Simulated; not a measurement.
# Ga, PBE: a self-consistent calculation at fixed positions

Program: an electronic-structure code (development build), plane waves with its own PAW datasets. The system is an isolated atom, molecule or cluster in a periodic box.

## Input

Lengths are in Å, energies in eV and positions fractional. Keys for the starting density, mixing and convergence are left out.

```yaml
crystal:
  lattice:
    - [10.875539, 0.0, 0.0]
    - [0.0, 10.875539, 0.0]
    - [0.0, 0.0, 10.875539]
  atoms:
    - { symbol: Ga, position: [0.5, 0.5, 0.5], spin: 2.0 }
kpoints:
  mp_grid: { grid: [1, 1, 1], shift: [0.0, 0.0, 0.0] }
magnetization:
  spin_polarized: true
scf:
  occupations: { method: fermi_dirac, width: 0.0112 }
hamiltonian:
  pseudopotentials: { kind: paw }
  xc: pbe
basis:
  ecutwfc: 420
total_charge: -1
```

## Result

- Free energy: -3782.1740 eV per cell, -3782.1740 eV per atom (its zero depends on the PAW datasets)
- Energy extrapolated to zero smearing: -3782.1740 eV per cell
- Valence electrons: 14
- k-points at the start of the run: 1 (the crystal's symmetry wasn't imposed)
- Spin: collinear
- Total spin moment of the cell: about 2.0 μB

Electrons near each atom are the smooth valence density's integral over a sphere (radii in Å: Ga 1.40). The spheres may overlap, only waves up to 11 Å⁻¹ are summed, and the values aren't ionic charges. The spin moments are the program's own, from other spheres that don't overlap.

| Atom | Electrons | Spin moment, μB |
|---|---|---|
| Ga 1 | 11.55 | 1.94 |

Long-wave Fourier components of the smooth valence density, as its integral over the cell times exp(-iG·r), in electrons:

| h k l | d, Å | Re | Im |
|---|---|---|---|
| 0 0 1 | 10.876 | -13.1 | 0.00 |
| 0 1 0 | 10.876 | -13.1 | 0.00 |
| 1 0 0 | 10.876 | -13.0 | 0.00 |
| 0 1 1 | 7.690 | 12.7 | 0.00 |
| 0 1 -1 | 7.690 | 12.2 | 0.00 |
| 1 0 1 | 7.690 | 12.4 | 0.00 |
| 1 0 -1 | 7.690 | 12.4 | 0.00 |
| 1 1 0 | 7.690 | 12.4 | 0.00 |
| 1 -1 0 | 7.690 | 12.4 | 0.00 |
| 1 1 1 | 6.279 | -12.1 | 0.00 |
| 1 1 -1 | 6.279 | -11.7 | 0.00 |
| 1 -1 1 | 6.279 | -11.7 | 0.00 |
| 1 -1 -1 | 6.279 | -12.1 | 0.00 |
| 0 0 2 | 5.438 | 11.5 | 0.00 |

This state isn't known to be the ground state.
